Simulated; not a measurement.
# Co2Ga2, PBEsol: a self-consistent calculation at fixed positions

Program: an electronic-structure code (development build), plane waves with its own PAW datasets. The cell matches entry 1540151 of the Crystallography Open Database, at 1.030 times its volume per atom.

## Input

Lengths are in Å, energies in eV and positions fractional. Keys for the starting density, mixing and convergence are left out.

```yaml
crystal:
  lattice:
    - [2.90654511, 0.0, 2.90654511]
    - [0.0, 2.90654511, 0.0]
    - [2.90654511, 0.0, -2.90654511]
  atoms:
    - { symbol: Co, position: [0.0, 0.0, 0.0] }
    - { symbol: Co, position: [0.5, 0.0, 0.5] }
    - { symbol: Ga, position: [0.0, 0.5, 0.5] }
    - { symbol: Ga, position: [0.5, 0.5, 0.0] }
kpoints:
  mp_grid: { grid: [5, 6, 5], shift: [0.0, 0.0, 0.0] }
magnetization:
  spin_polarized: true
scf:
  occupations: { method: tetrahedron }
hamiltonian:
  pseudopotentials: { kind: paw }
  xc: pbesol
basis:
  ecutwfc: 420
```

## Result

- Free energy: -17673.5892 eV per cell, -4418.3973 eV per atom (its zero depends on the PAW datasets)
- Valence electrons: 60
- k-points at the start of the run: 24
- Spin: collinear, with every site's spin moment under 0.01 μB

Electrons near each atom are the smooth valence density's integral over a sphere (radii in Å: Co 1.39, Ga 1.40). The spheres may overlap, only waves up to 11 Å⁻¹ are summed, and the values aren't ionic charges.

| Atom | Electrons |
|---|---|
| Co 1 | 16.74 |
| Co 2 | 16.74 |
| Ga 3 | 12.25 |
| Ga 4 | 12.25 |

Long-wave Fourier components of the smooth valence density, as its integral over the cell times exp(-iG·r), in electrons:

| h k l | d, Å | Re | Im |
|---|---|---|---|
| 0 1 0 | 2.906 | 7.01 | 0.00 |
| 1 0 1 | 2.906 | 7.02 | 0.00 |
| 1 0 -1 | 2.906 | 7.02 | 0.00 |
| 0 0 2 | 2.055 | 33.6 | 0.00 |
| 1 1 1 | 2.055 | 33.6 | 0.00 |
| 1 1 -1 | 2.055 | 33.6 | 0.00 |
| 1 -1 1 | 2.055 | 33.6 | 0.00 |
| 1 -1 -1 | 2.055 | 33.6 | 0.00 |
| 2 0 0 | 2.055 | 33.6 | 0.00 |
| 0 1 2 | 1.678 | 4.21 | 0.00 |
| 0 1 -2 | 1.678 | 4.21 | 0.00 |
| 2 1 0 | 1.678 | 4.21 | 0.00 |
| 2 -1 0 | 1.678 | 4.21 | 0.00 |
| 0 2 0 | 1.453 | 24.0 | 0.00 |

This state isn't known to be the ground state.
